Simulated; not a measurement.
# NdB2Ru3Fe4Si2Ga2, r2SCAN: a self-consistent calculation at fixed positions

Program: an electronic-structure code (development build), plane waves with its own PAW datasets. The cell is a stack of two films. It was generated, and needn't be a real material.

## Input

Lengths are in Å, energies in eV and positions fractional. Keys for the starting density, mixing and convergence are left out.

```yaml
crystal:
  lattice:
    - [5.798018, -0.041998, -0.082842]
    - [-0.026382, 3.603122, -0.027316]
    - [-0.132813, -0.069716, 9.322054]
  atoms:
    - { symbol: Nd, position: [0.055274, 0.292789, 0.180684] }
    - { symbol: B, position: [0.539362, 0.239343, 0.31187] }
    - { symbol: B, position: [0.566944, 0.221273, 0.048037] }
    - { symbol: Ru, position: [0.778353, 0.747021, 0.376455] }
    - { symbol: Ru, position: [0.335675, 0.697892, 0.396368] }
    - { symbol: Ru, position: [0.57634, 0.778977, 0.152836] }
    - { symbol: Fe, position: [0.599535, 0.679937, 0.597007] }
    - { symbol: Fe, position: [0.090622, 0.126219, 0.88358] }
    - { symbol: Fe, position: [0.104697, 0.690029, 0.56997] }
    - { symbol: Fe, position: [0.611236, 0.217671, 0.858383] }
    - { symbol: Si, position: [0.331161, 0.17763, 0.58596] }
    - { symbol: Si, position: [0.836047, 0.690819, 0.86036] }
    - { symbol: Ga, position: [0.811411, 0.160026, 0.572901] }
    - { symbol: Ga, position: [0.337426, 0.660314, 0.860497] }
kpoints:
  mp_grid: { grid: [3, 5, 2], shift: [0.5, 0.0, 0.0] }
magnetization:
  spin_polarized: false
scf:
  occupations: { method: fermi_dirac }
  lower_state_search: standard
hamiltonian:
  pseudopotentials: { kind: paw }
  xc: r2scan
basis:
  ecutwfc: 500
```

## Result

- Free energy: -52123.4938 eV per cell, -3723.1067 eV per atom (its zero depends on the PAW datasets)
- Energy extrapolated to zero smearing: -52123.1370 eV per cell
- Valence electrons: 166
- k-points at the start of the run: 16
- Spin: not polarised

Electrons near each atom are the smooth valence density's integral over a sphere (radii in Å: Nd 1.40, B 1.15, Ru 1.40, Fe 1.40, Si 1.40, Ga 1.40). The spheres may overlap, only waves up to 11 Å⁻¹ are summed, and the values aren't ionic charges.

| Atom | Electrons |
|---|---|
| Nd 1 | 11.55 |
| B 2 | 2.77 |
| B 3 | 3.33 |
| Ru 4 | 15.61 |
| Ru 5 | 15.72 |
| Ru 6 | 15.68 |
| Fe 7 | 16.54 |
| Fe 8 | 16.00 |
| Fe 9 | 16.51 |
| Fe 10 | 16.51 |
| Si 11 | 3.89 |
| Si 12 | 3.81 |
| Ga 13 | 12.78 |
| Ga 14 | 12.42 |

Long-wave Fourier components of the smooth valence density, as its integral over the cell times exp(-iG·r), in electrons:

| h k l | d, Å | Re | Im |
|---|---|---|---|
| 0 0 1 | 9.318 | -16.5 | 10.1 |
| 1 0 0 | 5.796 | -11.9 | 7.93 |
| 1 0 -1 | 4.986 | -8.40 | -9.99 |
| 1 0 1 | 4.859 | -0.39 | -7.09 |
| 0 0 2 | 4.659 | 10.8 | 12.0 |
| 1 0 -2 | 3.683 | -8.40 | 3.06 |
| 0 1 0 | 3.603 | -1.79 | 23.4 |
| 1 0 2 | 3.582 | 19.6 | -4.29 |
| 0 1 -1 | 3.378 | -3.74 | -35.9 |
| 0 1 1 | 3.343 | 25.5 | -29.2 |
| 0 0 3 | 3.106 | -31.6 | 35.3 |
| 1 -1 0 | 3.080 | -0.17 | 28.3 |
| 1 1 0 | 3.039 | 15.8 | -10.3 |
| 1 -1 -1 | 2.926 | -4.81 | 7.17 |

This state isn't known to be the ground state.
